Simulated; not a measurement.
# Tb3Pr, PBE: a self-consistent calculation at fixed positions

Program: an electronic-structure code (development build), plane waves with its own PAW datasets. The cell is a known structure type with other elements put in, at an estimated volume. It was generated, and needn't be a real material.

## Input

Lengths are in Å, energies in eV and positions fractional. Keys for the starting density, mixing and convergence are left out.

```yaml
crystal:
  lattice:
    - [0.0, 4.15152174, 4.15152174]
    - [4.15152174, 0.0, 4.15152174]
    - [4.15152174, 4.15152174, 0.0]
  atoms:
    - { symbol: Tb, position: [0.5, 0.5, 0.5], spin: 6.0 }
    - { symbol: Pr, position: [0.0, 0.0, 0.0], spin: -2.0 }
    - { symbol: Tb, position: [0.25, 0.25, 0.25], spin: 6.0 }
    - { symbol: Tb, position: [0.75, 0.75, 0.75], spin: -6.0 }
kpoints:
  mp_grid: { grid: [4, 4, 4], shift: [0.0, 0.0, 0.0] }
magnetization:
  spin_polarized: true
scf:
  occupations: { method: gaussian, width: 0.041 }
hamiltonian:
  pseudopotentials: { kind: paw }
  xc: pbe
basis:
  ecutwfc: 420
```

## Result

- Free energy: -36765.1444 eV per cell, -9191.2861 eV per atom (its zero depends on the PAW datasets)
- Energy extrapolated to zero smearing: -36765.1348 eV per cell
- Valence electrons: 70
- k-points at the start of the run: 36 (the crystal's symmetry wasn't imposed)
- Spin: collinear
- Total spin moment of the cell: about 3.0 μB

Electrons near each atom are the smooth valence density's integral over a sphere (radii in Å: Tb 1.40, Pr 1.40). The spheres may overlap, only waves up to 11 Å⁻¹ are summed, and the values aren't ionic charges. The spin moments are the program's own, from other spheres that don't overlap.

| Atom | Electrons | Spin moment, μB |
|---|---|---|
| Tb 1 | 16.71 | 5.86 |
| Pr 2 | 10.45 | -2.44 |
| Tb 3 | 16.71 | 5.82 |
| Tb 4 | 16.71 | -6.01 |

Long-wave Fourier components of the smooth valence density, as its integral over the cell times exp(-iG·r), in electrons:

| h k l | d, Å | Re | Im |
|---|---|---|---|
| 0 0 1 | 4.794 | -6.09 | 0.00 |
| 0 1 0 | 4.794 | -6.09 | 0.00 |
| 1 0 0 | 4.794 | -6.09 | 0.00 |
| 1 1 1 | 4.794 | -6.09 | 0.00 |
| 0 1 1 | 4.152 | -6.07 | 0.00 |
| 1 0 1 | 4.152 | -6.08 | 0.00 |
| 1 1 0 | 4.152 | -6.06 | 0.00 |
| 1 2 1 | 2.936 | 39.3 | 0.00 |
| 2 1 1 | 2.936 | 39.3 | 0.00 |
| 0 1 -1 | 2.936 | 39.3 | 0.00 |
| 1 0 -1 | 2.936 | 39.3 | 0.00 |
| 1 1 2 | 2.936 | 39.3 | 0.00 |
| 1 -1 0 | 2.936 | 39.3 | 0.00 |
| 0 1 2 | 2.503 | -5.67 | 0.01 |

A later search on this cell and these settings reached a state 7.7 meV per atom lower, so the state above isn't the ground state. An open f shell has many self-consistent states, and a run often ends in a higher one.
